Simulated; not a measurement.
# Mn4Sn2, PBE: a self-consistent calculation at fixed positions

Program: an electronic-structure code (development build), plane waves with its own PAW datasets. The cell is a known structure type with other elements put in, then strained and with its atoms displaced. It was generated, and needn't be a real material.

## Input

Lengths are in Å, energies in eV and positions fractional. Keys for the starting density, mixing and convergence are left out.

```yaml
crystal:
  lattice:
    - [4.414683, -0.12138, 0.08012]
    - [-2.31246, 3.923994, -0.083866]
    - [0.098148, -0.061965, 5.812515]
  atoms:
    - { symbol: Mn, position: [0.384083, 0.698908, 0.771108] }
    - { symbol: Mn, position: [0.666139, 0.344826, 0.277528] }
    - { symbol: Sn, position: [0.285569, 0.617859, 0.250977] }
    - { symbol: Sn, position: [0.63501, 0.362426, 0.762166] }
    - { symbol: Mn, position: [0.914933, 0.970614, 0.01202] }
    - { symbol: Mn, position: [0.996141, 0.023438, 0.522674] }
kpoints:
  mp_grid: { grid: [5, 5, 3], shift: [0.0, 0.0, 0.5] }
magnetization:
  spin_polarized: false
scf:
  occupations: { method: fermi_dirac }
  lower_state_search: "off"
hamiltonian:
  pseudopotentials: { kind: paw }
  xc: pbe
basis:
  ecutwfc: 420
```

## Result

- Free energy: -27638.8025 eV per cell, -4606.4671 eV per atom (its zero depends on the PAW datasets)
- Energy extrapolated to zero smearing: -27638.5288 eV per cell
- Valence electrons: 88
- k-points at the start of the run: 38
- Spin: not polarised

Electrons near each atom are the smooth valence density's integral over a sphere (radii in Å: Mn 1.40, Sn 1.40). The spheres may overlap, only waves up to 11 Å⁻¹ are summed, and the values aren't ionic charges.

| Atom | Electrons |
|---|---|
| Mn 1 | 14.67 |
| Mn 2 | 14.58 |
| Sn 3 | 12.53 |
| Sn 4 | 12.52 |
| Mn 5 | 14.37 |
| Mn 6 | 14.26 |

Long-wave Fourier components of the smooth valence density, as its integral over the cell times exp(-iG·r), in electrons:

| h k l | d, Å | Re | Im |
|---|---|---|---|
| 0 0 1 | 5.809 | 0.40 | 0.93 |
| 1 -1 0 | 3.920 | 6.80 | 5.17 |
| 0 1 0 | 3.858 | -0.66 | 1.05 |
| 1 0 0 | 3.741 | -1.38 | 6.49 |
| 1 -1 1 | 3.312 | -3.71 | 8.61 |
| 0 1 -1 | 3.245 | 6.55 | 1.83 |
| 1 -1 -1 | 3.189 | 3.28 | -0.03 |
| 0 1 1 | 3.184 | -6.10 | 10.1 |
| 1 0 1 | 3.173 | -0.05 | -2.41 |
| 1 0 -1 | 3.119 | -3.95 | 8.76 |
| 0 0 2 | 2.904 | -15.5 | 3.09 |
| 1 -1 2 | 2.381 | 29.8 | -1.26 |
| 0 1 -2 | 2.344 | 31.8 | 6.42 |
| 1 0 2 | 2.316 | 30.3 | -2.79 |

This state isn't known to be the ground state.
